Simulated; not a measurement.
# LuGa3Zn2Fe2Sb2, PBE: a self-consistent calculation at fixed positions

Program: an electronic-structure code (development build), plane waves with its own PAW datasets. The cell is a stack of two films. It was generated, and needn't be a real material.

## Input

Lengths are in Å, energies in eV and positions fractional. Keys for the starting density, mixing and convergence are left out.

```yaml
crystal:
  lattice:
    - [4.125605, 0.046186, -0.045402]
    - [0.046186, 4.085039, -0.001887]
    - [-0.115648, -0.004806, 10.238425]
  atoms:
    - { symbol: Lu, position: [0.294484, 0.769206, 0.319284] }
    - { symbol: Ga, position: [0.791433, 0.270841, 0.319314] }
    - { symbol: Ga, position: [0.747898, 0.791964, 0.095087] }
    - { symbol: Ga, position: [0.291411, 0.27914, 0.114229] }
    - { symbol: Zn, position: [0.236577, 0.594413, 0.535346] }
    - { symbol: Zn, position: [0.761594, 0.098945, 0.792754] }
    - { symbol: Fe, position: [0.736373, 0.109643, 0.546607] }
    - { symbol: Fe, position: [0.246588, 0.60612, 0.800998] }
    - { symbol: Sb, position: [0.743887, 0.603726, 0.660407] }
    - { symbol: Sb, position: [0.252385, 0.114867, 0.913206] }
kpoints:
  mp_grid: { grid: [5, 5, 2], shift: [0.5, 0.5, 0.0] }
magnetization:
  spin_polarized: false
scf:
  occupations: { method: fermi_dirac }
  lower_state_search: "off"
hamiltonian:
  pseudopotentials: { kind: paw }
  xc: pbe
basis:
  ecutwfc: 420
```

## Result

- Free energy: -54642.3245 eV per cell, -5464.2325 eV per atom (its zero depends on the PAW datasets)
- Energy extrapolated to zero smearing: -54642.1718 eV per cell
- Valence electrons: 150
- k-points at the start of the run: 26
- Spin: not polarised

Electrons near each atom are the smooth valence density's integral over a sphere (radii in Å: Lu 1.40, Ga 1.40, Zn 1.40, Fe 1.40, Sb 1.40). The spheres may overlap, only waves up to 11 Å⁻¹ are summed, and the values aren't ionic charges.

| Atom | Electrons |
|---|---|
| Lu 1 | 23.06 |
| Ga 2 | 12.12 |
| Ga 3 | 11.89 |
| Ga 4 | 12.41 |
| Zn 5 | 11.70 |
| Zn 6 | 11.92 |
| Fe 7 | 15.92 |
| Fe 8 | 16.17 |
| Sb 9 | 13.83 |
| Sb 10 | 13.86 |

Long-wave Fourier components of the smooth valence density, as its integral over the cell times exp(-iG·r), in electrons:

| h k l | d, Å | Re | Im |
|---|---|---|---|
| 0 0 1 | 10.236 | -9.27 | 3.85 |
| 0 0 2 | 5.118 | -14.2 | 4.79 |
| 1 0 0 | 4.124 | -5.57 | -8.89 |
| 0 1 0 | 4.084 | 1.01 | 8.17 |
| 1 0 -1 | 3.855 | 10.4 | -19.4 |
| 1 0 1 | 3.796 | -10.9 | -10.0 |
| 0 1 -1 | 3.794 | 4.10 | -3.62 |
| 0 1 1 | 3.793 | 12.8 | -14.0 |
| 0 0 3 | 3.412 | -2.78 | 2.51 |
| 1 0 -2 | 3.247 | -28.0 | 1.58 |
| 0 1 -2 | 3.193 | 9.54 | -21.1 |
| 0 1 2 | 3.192 | 8.63 | -3.01 |
| 1 0 2 | 3.177 | 28.4 | 4.68 |
| 1 1 0 | 2.935 | 18.9 | 14.5 |

This state isn't known to be the ground state.
